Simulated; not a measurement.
# PdCl4K2, PBE: a self-consistent calculation at fixed positions

Program: an electronic-structure code (development build), plane waves with its own PAW datasets. The cell is a slab in vacuum. It was generated, and needn't be a real material.

## Input

Lengths are in Å, energies in eV and positions fractional. Keys for the starting density, mixing and convergence are left out.

```yaml
crystal:
  lattice:
    - [8.075319, 0.0, 0.0]
    - [-1.866438, 8.409318, 0.0]
    - [0.0, 0.0, 18.17725385]
  atoms:
    - { symbol: Pd, position: [0.956216, 0.052664, 0.45955291] }
    - { symbol: Cl, position: [0.182364, 0.272312, 0.45707186] }
    - { symbol: Cl, position: [0.619871, 0.387579, 0.54709999] }
    - { symbol: Cl, position: [0.725563, 0.823554, 0.45290001] }
    - { symbol: Cl, position: [0.083389, 0.906742, 0.53908391] }
    - { symbol: K, position: [0.47188, 0.051143, 0.45771311] }
    - { symbol: K, position: [0.944259, 0.543627, 0.46068971] }
kpoints:
  mp_grid: { grid: [3, 2, 1], shift: [0.5, 0.0, 0.0] }
magnetization:
  spin_polarized: false
scf:
  occupations: { method: fermi_dirac }
hamiltonian:
  pseudopotentials: { kind: paw }
  xc: pbe
basis:
  ecutwfc: 420
```

## Result

- Free energy: -14373.2159 eV per cell, -2053.3166 eV per atom (its zero depends on the PAW datasets)
- Energy extrapolated to zero smearing: -14373.1582 eV per cell
- Valence electrons: 64
- k-points at the start of the run: 4
- Spin: not polarised

Electrons near each atom are the smooth valence density's integral over a sphere (radii in Å: Pd 1.40, Cl 1.28, K 1.40). The spheres may overlap, only waves up to 11 Å⁻¹ are summed, and the values aren't ionic charges.

| Atom | Electrons |
|---|---|
| Pd 1 | 17.16 |
| Cl 2 | 6.19 |
| Cl 3 | 6.11 |
| Cl 4 | 6.18 |
| Cl 5 | 6.16 |
| K 6 | 7.78 |
| K 7 | 7.79 |

Long-wave Fourier components of the smooth valence density, as its integral over the cell times exp(-iG·r), in electrons:

| h k l | d, Å | Re | Im |
|---|---|---|---|
| 0 0 1 | 18.177 | -60.7 | -8.76 |
| 0 0 2 | 9.089 | 51.5 | 16.2 |
| 0 1 0 | 8.409 | 18.1 | -7.21 |
| 1 0 0 | 7.883 | 18.1 | 7.70 |
| 0 1 1 | 7.632 | -18.3 | 2.02 |
| 0 1 -1 | 7.632 | -16.2 | 11.7 |
| 1 0 1 | 7.233 | -16.2 | -11.5 |
| 1 0 -1 | 7.233 | -18.5 | -3.00 |
| 1 -1 0 | 6.497 | 14.6 | -3.67 |
| 0 1 2 | 6.173 | 17.0 | 3.04 |
| 0 1 -2 | 6.173 | 12.9 | -14.7 |
| 1 -1 1 | 6.117 | -8.40 | 1.26 |
| 1 -1 -1 | 6.117 | -19.0 | 5.67 |
| 0 0 3 | 6.059 | -38.4 | -21.5 |

This state isn't known to be the ground state.
